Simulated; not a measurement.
# BF4, r2SCAN: a self-consistent calculation at fixed positions

Program: an electronic-structure code (development build), plane waves with its own PAW datasets. The system is an isolated atom, molecule or cluster in a periodic box.

## Input

Lengths are in Å, energies in eV and positions fractional. Keys for the starting density, mixing and convergence are left out.

```yaml
crystal:
  lattice:
    - [9.104827, 0.0, 0.0]
    - [0.0, 9.104827, 0.0]
    - [0.0, 0.0, 9.104827]
  atoms:
    - { symbol: B, position: [0.5, 0.5, 0.5], spin: 0.2 }
    - { symbol: F, position: [0.592442715, 0.592442715, 0.592442715], spin: 0.2 }
    - { symbol: F, position: [0.592442715, 0.407557285, 0.407557285], spin: 0.2 }
    - { symbol: F, position: [0.407557285, 0.592442715, 0.407557285], spin: 0.2 }
    - { symbol: F, position: [0.407557285, 0.407557285, 0.592442715], spin: 0.2 }
kpoints:
  mp_grid: { grid: [1, 1, 1], shift: [0.0, 0.0, 0.0] }
magnetization:
  spin_polarized: true
scf:
  occupations: { method: fermi_dirac }
hamiltonian:
  pseudopotentials: { kind: paw }
  xc: r2scan
basis:
  ecutwfc: 500
```

## Result

- Free energy: -3394.7352 eV per cell, -678.9470 eV per atom (its zero depends on the PAW datasets)
- Energy extrapolated to zero smearing: -3394.6393 eV per cell
- Valence electrons: 31
- k-points at the start of the run: 1
- Spin: collinear
- Total spin moment of the cell: about 1.0 μB

Electrons near each atom are the smooth valence density's integral over a sphere (radii in Å: B 1.15, F 0.96). The spheres may overlap, only waves up to 11 Å⁻¹ are summed, and the values aren't ionic charges. The spin moments are the program's own, from other spheres that don't overlap.

| Atom | Electrons | Spin moment, μB |
|---|---|---|
| B 1 | 5.05 | -0.01 |
| F 2 | 6.69 | 0.21 |
| F 3 | 6.69 | 0.21 |
| F 4 | 6.69 | 0.21 |
| F 5 | 6.69 | 0.21 |

Long-wave Fourier components of the smooth valence density, as its integral over the cell times exp(-iG·r), in electrons:

| h k l | d, Å | Re | Im |
|---|---|---|---|
| 0 0 1 | 9.105 | -25.3 | 0.00 |
| 0 1 0 | 9.105 | -25.3 | 0.00 |
| 1 0 0 | 9.105 | -25.3 | 0.00 |
| 0 1 1 | 6.438 | 20.7 | 0.00 |
| 0 1 -1 | 6.438 | 20.7 | 0.00 |
| 1 0 1 | 6.438 | 20.7 | 0.00 |
| 1 0 -1 | 6.438 | 20.7 | 0.00 |
| 1 1 0 | 6.438 | 20.7 | 0.00 |
| 1 -1 0 | 6.438 | 20.7 | 0.00 |
| 1 1 1 | 5.257 | -17.0 | -4.30 |
| 1 1 -1 | 5.257 | -17.0 | 4.30 |
| 1 -1 1 | 5.257 | -17.0 | 4.30 |
| 1 -1 -1 | 5.257 | -17.0 | -4.30 |
| 0 0 2 | 4.552 | 11.7 | 0.00 |

This state isn't known to be the ground state.
